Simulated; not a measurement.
# Cu4Zn2Si2S8, PBE: a self-consistent calculation at fixed positions

Program: an electronic-structure code (development build), plane waves with its own PAW datasets. The cell is strained, with displaced atoms. It was generated, and needn't be a real material.

## Input

Lengths are in Å, energies in eV and positions fractional. Keys for the starting density, mixing and convergence are left out.

```yaml
crystal:
  lattice:
    - [7.544927, -0.04355, -0.006354]
    - [-0.037476, 6.462962, 0.011015]
    - [-0.005245, 0.010566, 6.229814]
  atoms:
    - { symbol: Cu, position: [0.238467, 0.166855, 0.309383] }
    - { symbol: Cu, position: [0.230539, 0.841245, 0.843356] }
    - { symbol: Cu, position: [0.779406, 0.180827, 0.327084] }
    - { symbol: Cu, position: [0.740813, 0.832784, 0.843663] }
    - { symbol: Zn, position: [0.001915, 0.356096, 0.850415] }
    - { symbol: Zn, position: [0.504787, 0.657893, 0.31216] }
    - { symbol: Si, position: [0.003936, 0.673689, 0.334431] }
    - { symbol: Si, position: [0.493022, 0.341404, 0.865927] }
    - { symbol: S, position: [0.995639, 0.354071, 0.489876] }
    - { symbol: S, position: [0.504176, 0.647292, 0.967108] }
    - { symbol: S, position: [0.006553, 0.664958, 0.995785] }
    - { symbol: S, position: [0.51832, 0.311751, 0.479392] }
    - { symbol: S, position: [0.240893, 0.179831, 0.985923] }
    - { symbol: S, position: [0.228887, 0.867283, 0.465188] }
    - { symbol: S, position: [0.726237, 0.157378, 0.967526] }
    - { symbol: S, position: [0.762126, 0.831689, 0.452598] }
kpoints:
  mp_grid: { grid: [3, 3, 3], shift: [0.0, 0.5, 0.0] }
magnetization:
  spin_polarized: false
scf:
  occupations: { method: fermi_dirac }
  lower_state_search: "off"
hamiltonian:
  pseudopotentials: { kind: paw }
  xc: pbe
basis:
  ecutwfc: 420
```

## Result

- Free energy: -41633.9601 eV per cell, -2602.1225 eV per atom (its zero depends on the PAW datasets)
- Energy extrapolated to zero smearing: -41633.9597 eV per cell
- Valence electrons: 156
- k-points at the start of the run: 14
- Spin: not polarised

Electrons near each atom are the smooth valence density's integral over a sphere (radii in Å: Cu 1.40, Zn 1.40, Si 1.40, S 1.32). The spheres may overlap, only waves up to 11 Å⁻¹ are summed, and the values aren't ionic charges.

| Atom | Electrons |
|---|---|
| Cu 1 | 18.99 |
| Cu 2 | 18.58 |
| Cu 3 | 18.75 |
| Cu 4 | 18.64 |
| Zn 5 | 11.57 |
| Zn 6 | 11.37 |
| Si 7 | 3.73 |
| Si 8 | 3.63 |
| S 9 | 5.51 |
| S 10 | 5.65 |
| S 11 | 5.63 |
| S 12 | 5.33 |
| S 13 | 5.68 |
| S 14 | 5.46 |
| S 15 | 5.49 |
| S 16 | 5.44 |

Long-wave Fourier components of the smooth valence density, as its integral over the cell times exp(-iG·r), in electrons:

| h k l | d, Å | Re | Im |
|---|---|---|---|
| 1 0 0 | 7.545 | 6.43 | 0.50 |
| 0 1 0 | 6.463 | 19.4 | -1.47 |
| 0 0 1 | 6.230 | 7.67 | -5.19 |
| 1 -1 0 | 4.936 | 2.50 | 11.0 |
| 1 1 0 | 4.880 | 0.95 | -16.3 |
| 1 0 -1 | 4.808 | 5.41 | -12.6 |
| 1 0 1 | 4.800 | 3.92 | 7.59 |
| 0 1 1 | 4.493 | -31.9 | 18.2 |
| 0 1 -1 | 4.478 | 32.6 | 18.8 |
| 1 -1 -1 | 3.876 | -4.87 | 10.1 |
| 1 -1 1 | 3.862 | 0.62 | -9.07 |
| 1 1 1 | 3.845 | -12.4 | -7.25 |
| 1 1 -1 | 3.839 | -0.95 | 9.77 |
| 2 0 0 | 3.772 | -39.8 | -5.95 |

This state isn't known to be the ground state.
